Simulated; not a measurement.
# Se8Cu4Ce3, a composed functional: a self-consistent calculation at fixed positions

Program: an electronic-structure code (development build), plane waves with its own PAW datasets. The cell is a crystal's, with a point defect. It was generated, and needn't be a real material.

## Input

Lengths are in Å, energies in eV and positions fractional. Keys for the starting density, mixing and convergence are left out.

```yaml
crystal:
  lattice:
    - [6.94573, 0.000975, 0.000792]
    - [0.001086, 7.748879, -0.017744]
    - [-0.945905, -0.016874, 7.295975]
  atoms:
    - { symbol: Se, position: [0.605805, 0.310099, 0.045229] }
    - { symbol: Se, position: [0.426927, 0.7728, 0.507953] }
    - { symbol: Se, position: [0.442449, 0.706795, 0.992285] }
    - { symbol: Se, position: [0.624208, 0.182521, 0.492393] }
    - { symbol: Se, position: [0.0675, 0.341553, 0.255197] }
    - { symbol: Se, position: [0.867291, 0.885391, 0.241074] }
    - { symbol: Se, position: [0.880551, 0.606576, 0.699764] }
    - { symbol: Se, position: [0.139933, 0.08044, 0.794265] }
    - { symbol: Cu, position: [0.054584, 0.689745, 0.039441] }
    - { symbol: Cu, position: [0.922466, 0.199609, 0.437198] }
    - { symbol: Cu, position: [0.935653, 0.367771, 0.965736] }
    - { symbol: Cu, position: [0.085546, 0.851525, 0.581966] }
    - { symbol: Ce, position: [0.296787, 0.014275, 0.202149] }
    - { symbol: Ce, position: [0.713672, 0.952952, 0.782626] }
    - { symbol: Ce, position: [0.33155, 0.417214, 0.730309] }
kpoints:
  mp_grid: { grid: [3, 3, 3], shift: [0.5, 0.5, 0.0] }
magnetization:
  spin_polarized: false
scf:
  occupations: { method: fermi_dirac }
  lower_state_search: standard
hamiltonian:
  pseudopotentials: { kind: paw }
  xc: { exchange: r2scan, correlation: pbe }
basis:
  ecutwfc: 500
```

## Result

- Free energy: -90123.5050 eV per cell, -6008.2337 eV per atom (its zero depends on the PAW datasets)
- Energy extrapolated to zero smearing: -90123.2785 eV per cell
- Valence electrons: 240
- k-points at the start of the run: 14
- Spin: not polarised

Electrons near each atom are the smooth valence density's integral over a sphere (radii in Å: Se 1.40, Cu 1.40, Ce 1.40). The spheres may overlap, only waves up to 11 Å⁻¹ are summed, and the values aren't ionic charges.

| Atom | Electrons |
|---|---|
| Se 1 | 14.97 |
| Se 2 | 15.02 |
| Se 3 | 14.99 |
| Se 4 | 15.23 |
| Se 5 | 15.38 |
| Se 6 | 14.91 |
| Se 7 | 14.98 |
| Se 8 | 15.10 |
| Cu 9 | 18.19 |
| Cu 10 | 18.88 |
| Cu 11 | 18.50 |
| Cu 12 | 18.38 |
| Ce 13 | 9.13 |
| Ce 14 | 9.16 |
| Ce 15 | 9.11 |

Long-wave Fourier components of the smooth valence density, as its integral over the cell times exp(-iG·r), in electrons:

| h k l | d, Å | Re | Im |
|---|---|---|---|
| 0 1 0 | 7.749 | 11.6 | -1.00 |
| 0 0 1 | 7.296 | 5.68 | 6.49 |
| 1 0 0 | 6.888 | 49.2 | 3.44 |
| 1 0 -1 | 5.364 | -3.63 | 0.23 |
| 0 1 -1 | 5.324 | -20.0 | 8.69 |
| 0 1 1 | 5.300 | -50.6 | -2.44 |
| 1 -1 0 | 5.149 | -25.7 | 1.78 |
| 1 1 0 | 5.147 | 21.5 | -9.51 |
| 1 0 1 | 4.715 | 7.72 | -7.98 |
| 1 1 -1 | 4.417 | -19.7 | -0.79 |
| 1 -1 -1 | 4.404 | -24.4 | -19.2 |
| 1 -1 1 | 4.034 | 14.1 | -1.10 |
| 1 1 1 | 4.022 | -12.0 | -2.93 |
| 0 2 0 | 3.874 | -50.3 | 15.9 |

This state isn't known to be the ground state.
